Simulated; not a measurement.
# TlCa, PBEsol: a self-consistent calculation at fixed positions

Program: an electronic-structure code (development build), plane waves with its own PAW datasets. The cell is a known structure type with other elements put in, at an estimated volume. It was generated, and needn't be a real material.

## Input

Lengths are in Å, energies in eV and positions fractional. Keys for the starting density, mixing and convergence are left out.

```yaml
crystal:
  lattice:
    - [3.814937, 0.0, 0.0]
    - [0.0, 3.814937, 0.0]
    - [0.0, 0.0, 3.814937]
  atoms:
    - { symbol: Tl, position: [0.5, 0.5, 0.5] }
    - { symbol: Ca, position: [0.0, 0.0, 0.0] }
kpoints:
  mp_grid: { grid: [5, 5, 5], shift: [0.0, 0.0, 0.0] }
magnetization:
  spin_polarized: false
scf:
  occupations: { method: fermi_dirac }
  lower_state_search: "off"
hamiltonian:
  pseudopotentials: { kind: paw }
  xc: pbesol
basis:
  ecutwfc: 420
```

## Result

- Free energy: -13090.3667 eV per cell, -6545.1834 eV per atom (its zero depends on the PAW datasets)
- Energy extrapolated to zero smearing: -13090.3399 eV per cell
- Valence electrons: 23
- k-points at the start of the run: 10
- Spin: not polarised

Electrons near each atom are the smooth valence density's integral over a sphere (radii in Å: Tl 1.40, Ca 1.40). The spheres may overlap, only waves up to 11 Å⁻¹ are summed, and the values aren't ionic charges.

| Atom | Electrons |
|---|---|
| Tl 1 | 11.36 |
| Ca 2 | 8.45 |

Long-wave Fourier components of the smooth valence density, as its integral over the cell times exp(-iG·r), in electrons:

| h k l | d, Å | Re | Im |
|---|---|---|---|
| 0 0 1 | 3.815 | -1.99 | 0.00 |
| 0 1 0 | 3.815 | -1.99 | 0.00 |
| 1 0 0 | 3.815 | -1.99 | 0.00 |
| 0 1 1 | 2.698 | 11.1 | 0.00 |
| 0 1 -1 | 2.698 | 11.1 | 0.00 |
| 1 0 1 | 2.698 | 11.1 | 0.00 |
| 1 0 -1 | 2.698 | 11.1 | 0.00 |
| 1 1 0 | 2.698 | 11.1 | 0.00 |
| 1 -1 0 | 2.698 | 11.1 | 0.00 |
| 1 1 1 | 2.203 | -0.31 | 0.00 |
| 1 1 -1 | 2.203 | -0.31 | 0.00 |
| 1 -1 1 | 2.203 | -0.31 | 0.00 |
| 1 -1 -1 | 2.203 | -0.31 | 0.00 |
| 0 0 2 | 1.907 | 6.78 | 0.00 |

This state isn't known to be the ground state.
